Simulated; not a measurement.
# AuCa3, a composed functional: a self-consistent calculation at fixed positions

Program: an electronic-structure code (development build), plane waves with its own PAW datasets. The cell is a crystal's, with a point defect. It was generated, and needn't be a real material.

## Input

Lengths are in Å, energies in eV and positions fractional. Keys for the starting density, mixing and convergence are left out.

```yaml
crystal:
  lattice:
    - [4.825519, 0.047105, 0.08537]
    - [0.047105, 4.800226, -0.029321]
    - [0.08537, -0.029321, 4.66431]
  atoms:
    - { symbol: Au, position: [0.015384, 0.98975, 0.986263] }
    - { symbol: Ca, position: [0.018461, 0.466082, 0.511358] }
    - { symbol: Ca, position: [0.558089, 0.971459, 0.519211] }
    - { symbol: Ca, position: [0.533348, 0.518255, 0.019955] }
kpoints:
  mp_grid: { grid: [2, 2, 2], shift: [0, 0, 0] }
magnetization:
  spin_polarized: false
scf:
  occupations: { method: gaussian, width: 0.0116 }
hamiltonian:
  pseudopotentials: { kind: paw }
  xc:
    exchange: pbe
    correlation: pbe
    exx: { coeff: 0.238, omega: 0.105 }
basis:
  ecutwfc: 420
```

## Result

The hybrid ran on the mesh above. Its free energy and density were then corrected to a 4×4×4 mesh, by adding the change that a PBE run showed between the two meshes.

- Free energy: -18605.6560 eV per cell, -4651.4140 eV per atom (its zero depends on the PAW datasets)
- Valence electrons: 49
- k-points at the start of the run: 8
- Spin: not polarised

Electrons near each atom are the smooth valence density's integral over a sphere (radii in Å: Au 1.40, Ca 1.40). The spheres may overlap, only waves up to 11 Å⁻¹ are summed, and the values aren't ionic charges.

| Atom | Electrons |
|---|---|
| Au 1 | 17.80 |
| Ca 2 | 8.46 |
| Ca 3 | 8.47 |
| Ca 4 | 8.46 |

Long-wave Fourier components of the smooth valence density, as its integral over the cell times exp(-iG·r), in electrons:

| h k l | d, Å | Re | Im |
|---|---|---|---|
| 1 0 0 | 4.822 | 8.66 | 1.90 |
| 0 1 0 | 4.799 | 8.12 | 1.60 |
| 0 0 1 | 4.662 | 7.97 | 1.85 |
| 1 1 0 | 3.436 | 6.79 | -1.82 |
| 1 0 1 | 3.414 | 6.76 | 0.16 |
| 1 -1 0 | 3.368 | 7.90 | 2.44 |
| 0 1 -1 | 3.366 | 6.94 | -0.43 |
| 0 1 1 | 3.322 | 6.77 | 3.86 |
| 1 0 -1 | 3.293 | 6.41 | -2.97 |
| 1 1 1 | 2.788 | 25.6 | -3.08 |
| 1 -1 1 | 2.776 | 24.6 | -7.10 |
| 1 1 -1 | 2.744 | 25.8 | -1.73 |
| 1 -1 -1 | 2.687 | 24.6 | -5.74 |
| 2 0 0 | 2.411 | 21.2 | -7.76 |

This state isn't known to be the ground state.
